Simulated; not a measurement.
# S2Cu, a composed functional: a self-consistent calculation at fixed positions

Program: an electronic-structure code (development build), plane waves with its own PAW datasets. The cell is a known structure type with other elements put in, at an estimated volume. It was generated, and needn't be a real material.

## Input

Lengths are in Å, energies in eV and positions fractional. Keys for the starting density, mixing and convergence are left out.

```yaml
crystal:
  lattice:
    - [3.27224209, 0.0, 0.0]
    - [-1.63612155, 2.83385061, 0.0]
    - [-1.63612155, 0.94461654, 5.83041906]
  atoms:
    - { symbol: S, position: [0.25, 0.75, 0.75] }
    - { symbol: S, position: [0.75, 0.25, 0.25] }
    - { symbol: Cu, position: [0.0, 0.0, 0.0], spin: 1.0 }
kpoints:
  mp_grid: { grid: [4, 4, 2], shift: [0, 0, 0] }
magnetization:
  spin_polarized: true
scf:
  occupations: { method: cold, width: 0.1949 }
hamiltonian:
  pseudopotentials: { kind: paw }
  xc:
    exchange: pbe
    correlation: pbe
    exx: { coeff: 0.253, omega: 0.264 }
basis:
  ecutwfc: 420
```

## Result

The hybrid ran on the mesh above. Its free energy and density were then corrected to a 6×6×3 mesh, by adding the change that a PBE run showed between the two meshes.

- Free energy: -8427.5896 eV per cell, -2809.1965 eV per atom (its zero depends on the PAW datasets)
- Valence electrons: 31
- k-points at the start of the run: 14
- Spin: collinear
- Total spin moment of the cell: about 0.2 μB

Electrons near each atom are the smooth valence density's integral over a sphere (radii in Å: S 1.32, Cu 1.40). The spheres may overlap, only waves up to 11 Å⁻¹ are summed, and the values aren't ionic charges. The spin moments are the program's own, from other spheres that don't overlap.

| Atom | Electrons | Spin moment, μB |
|---|---|---|
| S 1 | 5.10 | 0.04 |
| S 2 | 5.10 | 0.04 |
| Cu 3 | 18.78 | 0.12 |

Long-wave Fourier components of the smooth valence density, as the integral over the cell of the density times exp(-iG·r), in electrons:

| h k l | d, Å | Re | Im |
|---|---|---|---|
| 0 0 1 | 5.830 | 17.4 | 0.00 |
| 0 0 2 | 2.915 | 9.55 | 0.00 |
| 1 0 0 | 2.797 | 14.0 | 0.00 |
| 0 1 0 | 2.797 | 14.0 | 0.00 |
| 1 -1 -1 | 2.797 | 14.0 | 0.00 |
| 0 1 1 | 2.696 | 9.67 | 0.00 |
| 1 0 -1 | 2.696 | 9.67 | 0.00 |
| 1 -1 0 | 2.696 | 9.67 | 0.00 |
| 0 1 -1 | 2.378 | 15.8 | 0.00 |
| 1 0 1 | 2.378 | 15.8 | 0.00 |
| 1 -1 -2 | 2.378 | 15.8 | 0.00 |
| 1 -1 1 | 2.202 | 12.2 | 0.00 |
| 0 1 2 | 2.202 | 12.1 | 0.00 |
| 1 0 -2 | 2.202 | 12.1 | 0.00 |

This state isn't known to be the ground state. The atoms' spin moments are those before the correction to the finer mesh.
